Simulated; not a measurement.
# Y3Ag3Mg3, r2SCAN: a self-consistent calculation at fixed positions

Program: an electronic-structure code (development build), plane waves with its own PAW datasets. The cell is strained, with displaced atoms. It was generated, and needn't be a real material.

## Input

Lengths are in Å, energies in eV and positions fractional. Keys for the starting density, mixing and convergence are left out.

```yaml
crystal:
  lattice:
    - [3.88866, 6.611571, 0.015937]
    - [-3.621383, 6.457258, -0.044697]
    - [0.032751, -0.008969, 4.304664]
  atoms:
    - { symbol: "Y", position: [0.56053, 0.44889, 0.510928] }
    - { symbol: "Y", position: [0.367534, 0.030568, 0.492544] }
    - { symbol: "Y", position: [0.017467, 0.552033, 0.4806] }
    - { symbol: Ag, position: [0.32906, 0.312326, 0.986615] }
    - { symbol: Ag, position: [0.654891, 0.700961, 0.008836] }
    - { symbol: Ag, position: [0.020133, 0.988809, 0.551057] }
    - { symbol: Mg, position: [0.247328, 0.697518, 0.013288] }
    - { symbol: Mg, position: [0.726299, 0.011141, 0.972555] }
    - { symbol: Mg, position: [0.974592, 0.252068, 0.037367] }
kpoints:
  mp_grid: { grid: [3, 3, 4], shift: [0.5, 0.5, 0.5] }
magnetization:
  spin_polarized: false
scf:
  occupations: { method: cold, width: 0.0415 }
  lower_state_search: "off"
hamiltonian:
  pseudopotentials: { kind: paw }
  xc: r2scan
basis:
  ecutwfc: 500
```

## Result

- Free energy: -40171.6898 eV per cell, -4463.5211 eV per atom (its zero depends on the PAW datasets)
- Energy extrapolated to zero smearing: -40171.6903 eV per cell
- Valence electrons: 120
- k-points at the start of the run: 18
- Spin: not polarised

Electrons near each atom are the smooth valence density's integral over a sphere (radii in Å: Y 1.40, Ag 1.40, Mg 1.40). The spheres may overlap, only waves up to 11 Å⁻¹ are summed, and the values aren't ionic charges.

| Atom | Electrons |
|---|---|
| Y 1 | 8.75 |
| Y 2 | 8.82 |
| Y 3 | 8.78 |
| Ag 4 | 18.31 |
| Ag 5 | 18.16 |
| Ag 6 | 18.16 |
| Mg 7 | 9.05 |
| Mg 8 | 8.96 |
| Mg 9 | 9.00 |

Long-wave Fourier components of the smooth valence density, as its integral over the cell times exp(-iG·r), in electrons:

| h k l | d, Å | Re | Im |
|---|---|---|---|
| 1 0 0 | 6.625 | 1.44 | -6.16 |
| 1 1 0 | 6.530 | -1.62 | -0.12 |
| 0 1 0 | 6.395 | 3.11 | -1.09 |
| 0 0 1 | 4.304 | 18.7 | 3.40 |
| 2 1 0 | 3.835 | 30.0 | -4.80 |
| 1 -1 0 | 3.752 | 27.4 | 6.39 |
| 1 2 0 | 3.700 | 21.7 | 3.17 |
| 1 0 1 | 3.629 | -17.8 | 6.47 |
| 1 1 -1 | 3.602 | -15.0 | 0.19 |
| 0 1 -1 | 3.597 | -13.3 | -5.94 |
| 1 0 -1 | 3.591 | -18.0 | 3.63 |
| 1 1 1 | 3.586 | -23.0 | 9.38 |
| 0 1 1 | 3.545 | -11.7 | 5.72 |
| 2 0 0 | 3.313 | 2.54 | -4.20 |

This state isn't known to be the ground state.
